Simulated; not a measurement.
# SrGaHSi, a composed functional: a self-consistent calculation at fixed positions

Program: an electronic-structure code (development build), plane waves with its own PAW datasets. The cell matches entry 4124020 of the Crystallography Open Database, at 0.996 times its volume per atom.

## Input

Lengths are in Å, energies in eV and positions fractional. Keys for the starting density, mixing and convergence are left out.

```yaml
crystal:
  lattice:
    - [2.091342, 3.62231, 0.0]
    - [-2.091342, 3.62231, 0.0]
    - [0.0, 0.0, 4.996032]
  atoms:
    - { symbol: Sr, position: [0.0, 0.0, 0.0] }
    - { symbol: Ga, position: [0.6667, 0.6666, 0.5494] }
    - { symbol: H, position: [0.6667, 0.6666, 0.9031] }
    - { symbol: Si, position: [0.3333, 0.3334, 0.4444] }
kpoints:
  mp_grid: { grid: [3, 3, 2], shift: [0, 0, 0] }
magnetization:
  spin_polarized: false
scf:
  occupations: { method: fermi_dirac }
hamiltonian:
  pseudopotentials: { kind: paw }
  xc:
    exchange: pbe
    correlation: pbe
    exx: { coeff: 0.239, omega: 0.118 }
basis:
  ecutwfc: 420
```

## Result

The hybrid ran on the mesh above. Its free energy and density were then corrected to a 5×5×4 mesh, by adding the change that a PBE run showed between the two meshes.

- Free energy: -7984.1275 eV per cell, -1996.0319 eV per atom (its zero depends on the PAW datasets)
- Valence electrons: 28
- k-points at the start of the run: 8
- Spin: not polarised

Electrons near each atom are the smooth valence density's integral over a sphere (radii in Å: Sr 1.40, Ga 1.40, H 0.66, Si 1.40). The spheres may overlap, only waves up to 11 Å⁻¹ are summed, and the values aren't ionic charges.

| Atom | Electrons |
|---|---|
| Sr 1 | 8.02 |
| Ga 2 | 12.25 |
| H 3 | 0.69 |
| Si 4 | 3.36 |

Long-wave Fourier components of the smooth valence density, as its integral over the cell times exp(-iG·r), in electrons:

| h k l | d, Å | Re | Im |
|---|---|---|---|
| 0 0 1 | 4.996 | -5.17 | 3.01 |
| 0 1 0 | 3.622 | -0.70 | 7.80 |
| 1 1 0 | 3.622 | -0.70 | -7.80 |
| 1 0 0 | 3.622 | -0.70 | 7.80 |
| 0 1 1 | 2.933 | 5.87 | -7.45 |
| 0 1 -1 | 2.933 | 12.0 | -4.68 |
| 1 1 1 | 2.933 | 12.0 | 4.69 |
| 1 1 -1 | 2.933 | 5.87 | 7.46 |
| 1 0 1 | 2.933 | 5.87 | -7.46 |
| 1 0 -1 | 2.933 | 12.0 | -4.69 |
| 0 0 2 | 2.498 | 10.8 | -3.86 |
| 1 2 0 | 2.091 | 10.3 | 0.00 |
| 1 -1 0 | 2.091 | 10.3 | 0.00 |
| 2 1 0 | 2.091 | 10.3 | 0.00 |

This state isn't known to be the ground state.
